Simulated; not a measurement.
# C2OH6, PBE: a self-consistent calculation at fixed positions

Program: an electronic-structure code (development build), plane waves with its own PAW datasets. The system is an isolated atom, molecule or cluster in a periodic box.

## Input

Lengths are in Å, energies in eV and positions fractional. Keys for the starting density, mixing and convergence are left out.

```yaml
crystal:
  lattice:
    - [14.044896, 0.0, 0.0]
    - [0.0, 12.988062, 0.0]
    - [0.0, 0.0, 12.97146]
  atoms:
    - { symbol: C, position: [0.586120577, 0.470759653, 0.475806363] }
    - { symbol: O, position: [0.492689385, 0.449974824, 0.515156564] }
    - { symbol: C, position: [0.447652037, 0.548602624, 0.534636985] }
    - { symbol: H, position: [0.6251298, 0.514949621, 0.536181864] }
    - { symbol: H, position: [0.617014472, 0.405373273, 0.453827648] }
    - { symbol: H, position: [0.582274201, 0.519278053, 0.405892095] }
    - { symbol: H, position: [0.3748702, 0.529122601, 0.566168659] }
    - { symbol: H, position: [0.442546611, 0.594626727, 0.471495073] }
    - { symbol: H, position: [0.490636493, 0.58495108, 0.594107905] }
kpoints:
  mp_grid: { grid: [1, 1, 1], shift: [0.0, 0.0, 0.0] }
magnetization:
  spin_polarized: false
scf:
  occupations: { method: methfessel_paxton, width: 0.0199 }
  lower_state_search: "off"
hamiltonian:
  pseudopotentials: { kind: paw }
  xc: pbe
basis:
  ecutwfc: 420
```

## Result

- Free energy: -1164.2986 eV per cell, -129.3665 eV per atom (its zero depends on the PAW datasets)
- Energy extrapolated to zero smearing: -1164.2986 eV per cell
- Valence electrons: 20
- k-points at the start of the run: 1
- Spin: not polarised

Electrons near each atom are the smooth valence density's integral over a sphere (radii in Å: C 1.06, O 0.95, H 0.66). The spheres may overlap, only waves up to 11 Å⁻¹ are summed, and the values aren't ionic charges.

| Atom | Electrons |
|---|---|
| C 1 | 4.80 |
| O 2 | 5.91 |
| C 3 | 4.74 |
| H 4 | 0.86 |
| H 5 | 1.01 |
| H 6 | 0.87 |
| H 7 | 0.83 |
| H 8 | 0.98 |
| H 9 | 0.89 |

Long-wave Fourier components of the smooth valence density, as its integral over the cell times exp(-iG·r), in electrons:

| h k l | d, Å | Re | Im |
|---|---|---|---|
| 1 0 0 | 14.045 | -17.8 | 1.17 |
| 0 1 0 | 12.988 | -18.5 | -0.59 |
| 0 0 1 | 12.972 | -18.9 | 1.00 |
| 1 1 0 | 9.536 | 17.6 | -0.60 |
| 1 -1 0 | 9.536 | 15.3 | -1.70 |
| 1 0 1 | 9.529 | 17.9 | -2.09 |
| 1 0 -1 | 9.529 | 15.7 | -0.10 |
| 0 1 1 | 9.178 | 16.9 | -0.21 |
| 0 1 -1 | 9.178 | 17.9 | 1.60 |
| 1 1 1 | 7.683 | -17.3 | 1.31 |
| 1 1 -1 | 7.683 | -16.0 | -0.44 |
| 1 -1 1 | 7.683 | -15.9 | 2.64 |
| 1 -1 -1 | 7.683 | -13.0 | 0.81 |
| 2 0 0 | 7.022 | 12.4 | -1.37 |

This state isn't known to be the ground state.
